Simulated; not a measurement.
# HgAs2O6, PBE: a self-consistent calculation at fixed positions

Program: an electronic-structure code (development build), plane waves with its own PAW datasets. The cell is strained, with displaced atoms. It was generated, and needn't be a real material.

## Input

Lengths are in Å, energies in eV and positions fractional. Keys for the starting density, mixing and convergence are left out.

```yaml
crystal:
  lattice:
    - [4.902326, 0.067503, -0.080882]
    - [-2.392704, 4.209128, 0.032969]
    - [-0.083135, -0.008868, 5.05898]
  atoms:
    - { symbol: Hg, position: [0.000169, 0.997283, 0.999988] }
    - { symbol: As, position: [0.30829, 0.653236, 0.515881] }
    - { symbol: As, position: [0.673661, 0.346492, 0.502016] }
    - { symbol: O, position: [0.373279, 0.994114, 0.297692] }
    - { symbol: O, position: [0.012999, 0.390019, 0.293726] }
    - { symbol: O, position: [0.629688, 0.629366, 0.296118] }
    - { symbol: O, position: [0.003006, 0.615149, 0.706024] }
    - { symbol: O, position: [0.626865, 0.007698, 0.704235] }
    - { symbol: O, position: [0.371109, 0.376845, 0.713179] }
kpoints:
  mp_grid: { grid: [4, 4, 4], shift: [0.5, 0.5, 0.0] }
magnetization:
  spin_polarized: false
scf:
  occupations: { method: fermi_dirac }
  lower_state_search: "off"
hamiltonian:
  pseudopotentials: { kind: paw }
  xc: pbe
basis:
  ecutwfc: 420
```

## Result

- Free energy: -26923.8413 eV per cell, -2991.5379 eV per atom (its zero depends on the PAW datasets)
- Energy extrapolated to zero smearing: -26923.8412 eV per cell
- Valence electrons: 86
- k-points at the start of the run: 32
- Spin: not polarised

Electrons near each atom are the smooth valence density's integral over a sphere (radii in Å: Hg 1.40, As 1.40, O 0.95). The spheres may overlap, only waves up to 11 Å⁻¹ are summed, and the values aren't ionic charges.

| Atom | Electrons |
|---|---|
| Hg 1 | 18.36 |
| As 2 | 16.25 |
| As 3 | 15.89 |
| O 4 | 5.71 |
| O 5 | 5.77 |
| O 6 | 5.72 |
| O 7 | 5.86 |
| O 8 | 5.73 |
| O 9 | 5.75 |

Long-wave Fourier components of the smooth valence density, as the integral over the cell of the density times exp(-iG·r), in electrons:

| h k l | d, Å | Re | Im |
|---|---|---|---|
| 0 0 1 | 5.057 | -17.1 | 1.43 |
| 1 0 0 | 4.294 | 1.84 | -1.06 |
| 0 1 0 | 4.242 | -2.66 | 0.46 |
| 1 -1 0 | 4.193 | -1.40 | -0.53 |
| 1 0 -1 | 3.323 | 22.2 | 0.87 |
| 1 -1 -1 | 3.271 | 26.2 | 1.15 |
| 0 1 -1 | 3.254 | 25.6 | 0.73 |
| 0 1 1 | 3.245 | 26.0 | -0.67 |
| 1 0 1 | 3.225 | 23.2 | -0.10 |
| 1 -1 1 | 3.186 | 23.8 | -0.47 |
| 0 0 2 | 2.529 | 8.14 | -1.47 |
| 1 1 0 | 2.479 | 15.9 | 1.61 |
| 2 -1 0 | 2.450 | 16.7 | 2.08 |
| 1 -2 0 | 2.421 | 16.8 | 0.31 |

This state isn't known to be the ground state.
